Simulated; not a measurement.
# VK3O8C, PBE: a self-consistent calculation at fixed positions

Program: an electronic-structure code (development build), plane waves with its own PAW datasets. The cell is strained, with displaced atoms. It was generated, and needn't be a real material.

## Input

Lengths are in Å, energies in eV and positions fractional. Keys for the starting density, mixing and convergence are left out.

```yaml
crystal:
  lattice:
    - [4.480597, 4.626696, -0.035128]
    - [4.613875, -4.755716, -0.018122]
    - [3.101253, -0.034998, -4.806154]
  atoms:
    - { symbol: V, position: [0.427422, 0.418493, 0.792653] }
    - { symbol: K, position: [0.002862, 0.002353, 0.719945] }
    - { symbol: K, position: [0.780153, 0.330116, 0.157904] }
    - { symbol: K, position: [0.332778, 0.769116, 0.15016] }
    - { symbol: O, position: [0.302996, 0.304384, 0.144739] }
    - { symbol: O, position: [0.670558, 0.678967, 0.715155] }
    - { symbol: O, position: [0.66648, 0.679698, 0.314985] }
    - { symbol: O, position: [0.910011, 0.908136, 0.329201] }
    - { symbol: O, position: [0.456157, 0.166908, 0.697866] }
    - { symbol: O, position: [0.158653, 0.430394, 0.715857] }
    - { symbol: O, position: [0.663386, 0.237251, 0.732022] }
    - { symbol: O, position: [0.233338, 0.638915, 0.745326] }
    - { symbol: C, position: [0.749953, 0.750092, 0.449424] }
kpoints:
  mp_grid: { grid: [3, 3, 4], shift: [0.0, 0.0, 0.0] }
magnetization:
  spin_polarized: false
scf:
  occupations: { method: fermi_dirac }
  lower_state_search: "off"
hamiltonian:
  pseudopotentials: { kind: paw }
  xc: pbe
basis:
  ecutwfc: 420
```

## Result

- Free energy: -12317.4543 eV per cell, -947.4965 eV per atom (its zero depends on the PAW datasets)
- Energy extrapolated to zero smearing: -12317.4543 eV per cell
- Valence electrons: 92
- k-points at the start of the run: 19
- Spin: not polarised

Electrons near each atom are the smooth valence density's integral over a sphere (radii in Å: V 1.40, K 1.40, O 0.95, C 1.06). The spheres may overlap, only waves up to 11 Å⁻¹ are summed, and the values aren't ionic charges.

| Atom | Electrons |
|---|---|
| V 1 | 13.69 |
| K 2 | 7.82 |
| K 3 | 7.84 |
| K 4 | 7.84 |
| O 5 | 5.62 |
| O 6 | 5.97 |
| O 7 | 5.93 |
| O 8 | 6.06 |
| O 9 | 5.62 |
| O 10 | 5.59 |
| O 11 | 5.62 |
| O 12 | 5.59 |
| C 13 | 6.32 |

Long-wave Fourier components of the smooth valence density, as its integral over the cell times exp(-iG·r), in electrons:

| h k l | d, Å | Re | Im |
|---|---|---|---|
| 0 1 0 | 5.986 | -12.4 | -2.01 |
| 1 0 0 | 5.837 | -12.1 | -0.41 |
| 0 1 1 | 4.898 | 5.90 | -16.5 |
| 1 0 1 | 4.835 | 5.64 | -17.7 |
| 0 0 1 | 4.788 | 0.29 | 16.6 |
| 1 -1 0 | 4.690 | 17.8 | 1.38 |
| 1 1 1 | 4.359 | -11.8 | 3.09 |
| 1 1 0 | 3.805 | 10.5 | 12.1 |
| 1 -1 1 | 3.357 | -7.77 | 4.92 |
| 1 -1 -1 | 3.344 | -8.02 | -3.56 |
| 0 2 1 | 3.235 | 6.73 | 21.2 |
| 2 0 1 | 3.152 | 7.66 | 21.4 |
| 0 1 -1 | 3.141 | -15.5 | 0.12 |
| 1 0 -1 | 3.113 | -13.1 | -1.53 |

This state isn't known to be the ground state.
